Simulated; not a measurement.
# YPd5, r2SCAN: a self-consistent calculation at fixed positions

Program: an electronic-structure code (development build), plane waves with its own PAW datasets. The cell is a known structure type with other elements put in, then strained and with its atoms displaced. It was generated, and needn't be a real material.

## Input

Lengths are in Å, energies in eV and positions fractional. Keys for the starting density, mixing and convergence are left out.

```yaml
crystal:
  lattice:
    - [2.658089, 4.432068, 0.029476]
    - [-2.645429, 4.424759, 0.023297]
    - [0.00507, 0.025005, 4.26602]
  atoms:
    - { symbol: "Y", position: [0.003566, 0.991352, 0.005775] }
    - { symbol: Pd, position: [0.534544, 0.490196, 0.530429] }
    - { symbol: Pd, position: [0.529545, 0.959386, 0.523647] }
    - { symbol: Pd, position: [0.004994, 0.459542, 0.475607] }
    - { symbol: Pd, position: [0.336843, 0.263722, 0.001334] }
    - { symbol: Pd, position: [0.666073, 0.698175, 0.041742] }
kpoints:
  mp_grid: { grid: [4, 4, 4], shift: [0.0, 0.0, 0.5] }
magnetization:
  spin_polarized: false
scf:
  occupations: { method: fermi_dirac }
  lower_state_search: "off"
hamiltonian:
  pseudopotentials: { kind: paw }
  xc: r2scan
basis:
  ecutwfc: 500
```

## Result

- Free energy: -38789.8552 eV per cell, -6464.9759 eV per atom (its zero depends on the PAW datasets)
- Energy extrapolated to zero smearing: -38789.7718 eV per cell
- Valence electrons: 101
- k-points at the start of the run: 32
- Spin: not polarised

Electrons near each atom are the smooth valence density's integral over a sphere (radii in Å: Y 1.40, Pd 1.40). The spheres may overlap, only waves up to 11 Å⁻¹ are summed, and the values aren't ionic charges.

| Atom | Electrons |
|---|---|
| Y 1 | 8.79 |
| Pd 2 | 17.63 |
| Pd 3 | 17.81 |
| Pd 4 | 17.67 |
| Pd 5 | 17.61 |
| Pd 6 | 17.79 |

Long-wave Fourier components of the smooth valence density, as its integral over the cell times exp(-iG·r), in electrons:

| h k l | d, Å | Re | Im |
|---|---|---|---|
| 1 0 0 | 4.556 | -21.8 | 5.41 |
| 0 1 0 | 4.545 | -13.3 | -1.25 |
| 1 1 0 | 4.428 | -28.5 | -8.65 |
| 0 0 1 | 4.266 | -7.03 | -1.44 |
| 1 0 1 | 3.126 | 6.41 | -9.14 |
| 0 1 1 | 3.117 | 14.6 | 2.05 |
| 0 1 -1 | 3.104 | 10.3 | -1.99 |
| 1 0 -1 | 3.101 | 2.91 | -0.34 |
| 1 1 1 | 3.091 | -2.42 | 7.96 |
| 1 1 -1 | 3.054 | 1.94 | -0.41 |
| 1 -1 0 | 2.652 | 14.6 | 1.68 |
| 2 1 0 | 2.583 | 14.0 | 2.62 |
| 1 2 0 | 2.576 | 9.41 | 6.49 |
| 2 0 0 | 2.278 | 20.1 | -7.47 |

This state isn't known to be the ground state.
